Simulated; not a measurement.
# Hg2Au4I3S2, a composed functional: a self-consistent calculation at fixed positions

Program: an electronic-structure code (development build), plane waves with its own PAW datasets. The cell is a crystal's, with a point defect. It was generated, and needn't be a real material.

## Input

Lengths are in Å, energies in eV and positions fractional. Keys for the starting density, mixing and convergence are left out.

```yaml
crystal:
  lattice:
    - [0.272348, 7.73896, -0.090041]
    - [6.738399, -3.617111, 0.12339]
    - [-0.08042, 0.085619, -7.075992]
  atoms:
    - { symbol: Hg, position: [0.019848, 0.007606, 0.081565] }
    - { symbol: Hg, position: [0.984266, 0.997926, 0.577403] }
    - { symbol: Au, position: [0.497658, 0.665141, 0.232038] }
    - { symbol: Au, position: [0.503743, 0.331848, 0.730585] }
    - { symbol: Au, position: [0.826752, 0.323816, 0.231495] }
    - { symbol: Au, position: [0.177759, 0.670116, 0.732201] }
    - { symbol: I, position: [0.43216, 0.298142, 0.323154] }
    - { symbol: I, position: [0.567892, 0.701836, 0.818503] }
    - { symbol: I, position: [0.870975, 0.305146, 0.830165] }
    - { symbol: S, position: [0.777994, 0.008049, 0.322683] }
    - { symbol: S, position: [0.217738, 0.003787, 0.830098] }
kpoints:
  mp_grid: { grid: [3, 3, 3], shift: [0.5, 0.0, 0.5] }
magnetization:
  spin_polarized: false
scf:
  occupations: { method: fermi_dirac }
  lower_state_search: "off"
hamiltonian:
  pseudopotentials: { kind: paw }
  xc: { exchange: r2scan, correlation: pbesol }
basis:
  ecutwfc: 500
```

## Result

- Free energy: -104821.4782 eV per cell, -9529.2253 eV per atom (its zero depends on the PAW datasets)
- Energy extrapolated to zero smearing: -104821.4259 eV per cell
- Valence electrons: 179
- k-points at the start of the run: 14
- Spin: not polarised

Electrons near each atom are the smooth valence density's integral over a sphere (radii in Å: Hg 1.40, Au 1.40, I 1.40, S 1.32). The spheres may overlap, only waves up to 11 Å⁻¹ are summed, and the values aren't ionic charges.

| Atom | Electrons |
|---|---|
| Hg 1 | 18.58 |
| Hg 2 | 18.51 |
| Au 3 | 17.69 |
| Au 4 | 17.72 |
| Au 5 | 17.75 |
| Au 6 | 17.68 |
| I 7 | 15.07 |
| I 8 | 15.08 |
| I 9 | 15.06 |
| S 10 | 5.36 |
| S 11 | 5.38 |

Long-wave Fourier components of the smooth valence density, as its integral over the cell times exp(-iG·r), in electrons:

| h k l | d, Å | Re | Im |
|---|---|---|---|
| 0 0 1 | 7.073 | 6.84 | 13.0 |
| 1 0 0 | 6.947 | 1.62 | 10.5 |
| 0 1 0 | 6.860 | -1.17 | -15.7 |
| 1 -1 0 | 6.531 | 26.0 | 7.19 |
| 0 1 -1 | 4.985 | 11.5 | 9.12 |
| 1 0 1 | 4.982 | 19.2 | 13.1 |
| 1 0 -1 | 4.931 | -9.32 | -1.96 |
| 1 -1 1 | 4.878 | 3.64 | -2.99 |
| 0 1 1 | 4.866 | -15.6 | -0.62 |
| 1 -1 -1 | 4.722 | -16.1 | 19.2 |
| 1 1 0 | 4.066 | 65.8 | -12.0 |
| 2 -1 0 | 3.861 | -36.5 | -4.50 |
| 1 -2 0 | 3.816 | 69.7 | -12.3 |
| 1 1 -1 | 3.538 | 13.1 | -30.1 |

This state isn't known to be the ground state.
